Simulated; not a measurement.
# S2Ce2Se2, PBEsol with spin-orbit coupling: a self-consistent calculation at fixed positions

Program: an electronic-structure code (development build), plane waves with its own PAW datasets. The cell is a known structure type with other elements put in, then strained and with its atoms displaced. It was generated, and needn't be a real material.

## Input

Lengths are in Å, energies in eV and positions fractional. Keys for the starting density, mixing and convergence are left out.

```yaml
crystal:
  lattice:
    - [4.302914, 0.013489, 0.003655]
    - [0.013489, 4.273116, 1.7e-05]
    - [0.00636, 3.0e-05, 7.394404]
  atoms:
    - { symbol: S, position: [0.159616, 0.237437, 0.670148] }
    - { symbol: S, position: [0.673825, 0.760154, 0.368263] }
    - { symbol: Ce, position: [0.206403, 0.269689, 0.216414], spin: 1, spin_axis: [0.00086, 0.0, 1.0] }
    - { symbol: Ce, position: [0.748611, 0.686301, 0.735684], spin: -1, spin_axis: [0.00086, 0.0, 1.0] }
    - { symbol: Se, position: [0.772475, 0.232495, 0.995947] }
    - { symbol: Se, position: [0.274333, 0.734534, 0.007895] }
kpoints:
  mp_grid: { grid: [4, 4, 3], shift: [0.0, 0.0, 0.5] }
magnetization:
  noncollinear: true
  spin_orbit: true
scf:
  occupations: { method: gaussian, width: 0.0502 }
hamiltonian:
  pseudopotentials: { kind: paw_fr }
  xc: pbesol
basis:
  ecutwfc: 420
```

## Result

- Free energy: -25607.6965 eV per cell, -4267.9494 eV per atom (its zero depends on the PAW datasets)
- Energy extrapolated to zero smearing: -25607.6963 eV per cell
- Valence electrons: 68
- k-points at the start of the run: 48
- Spin: spinor wavefunctions, with every site's spin moment under 0.01 μB

Electrons near each atom are the smooth valence density's integral over a sphere (radii in Å: S 1.32, Ce 1.40, Se 1.40). The spheres may overlap, only waves up to 11 Å⁻¹ are summed, and the values aren't ionic charges.

| Atom | Electrons |
|---|---|
| S 1 | 5.27 |
| S 2 | 5.23 |
| Ce 3 | 9.52 |
| Ce 4 | 9.37 |
| Se 5 | 15.33 |
| Se 6 | 15.30 |

Long-wave Fourier components of the smooth valence density, as its integral over the cell times exp(-iG·r), in electrons:

| h k l | d, Å | Re | Im |
|---|---|---|---|
| 0 0 1 | 7.394 | 24.8 | 0.54 |
| 1 0 0 | 4.303 | 2.10 | 0.48 |
| 0 1 0 | 4.273 | -2.99 | -0.50 |
| 1 0 1 | 3.722 | -7.48 | -1.13 |
| 1 0 -1 | 3.716 | 8.32 | -3.90 |
| 0 1 -1 | 3.700 | 4.83 | -1.02 |
| 0 1 1 | 3.700 | -5.06 | -4.00 |
| 0 0 2 | 3.697 | 10.7 | -3.73 |
| 1 1 0 | 3.042 | 8.47 | -6.26 |
| 1 -1 0 | 3.022 | -8.14 | 8.14 |
| 1 1 1 | 2.814 | 24.3 | 0.25 |
| 1 1 -1 | 2.812 | 21.1 | 0.56 |
| 1 0 2 | 2.807 | -7.91 | -1.96 |
| 1 0 -2 | 2.802 | 4.55 | 2.95 |

This state isn't known to be the ground state. An open f shell has many self-consistent states, and a run often ends in a higher one.
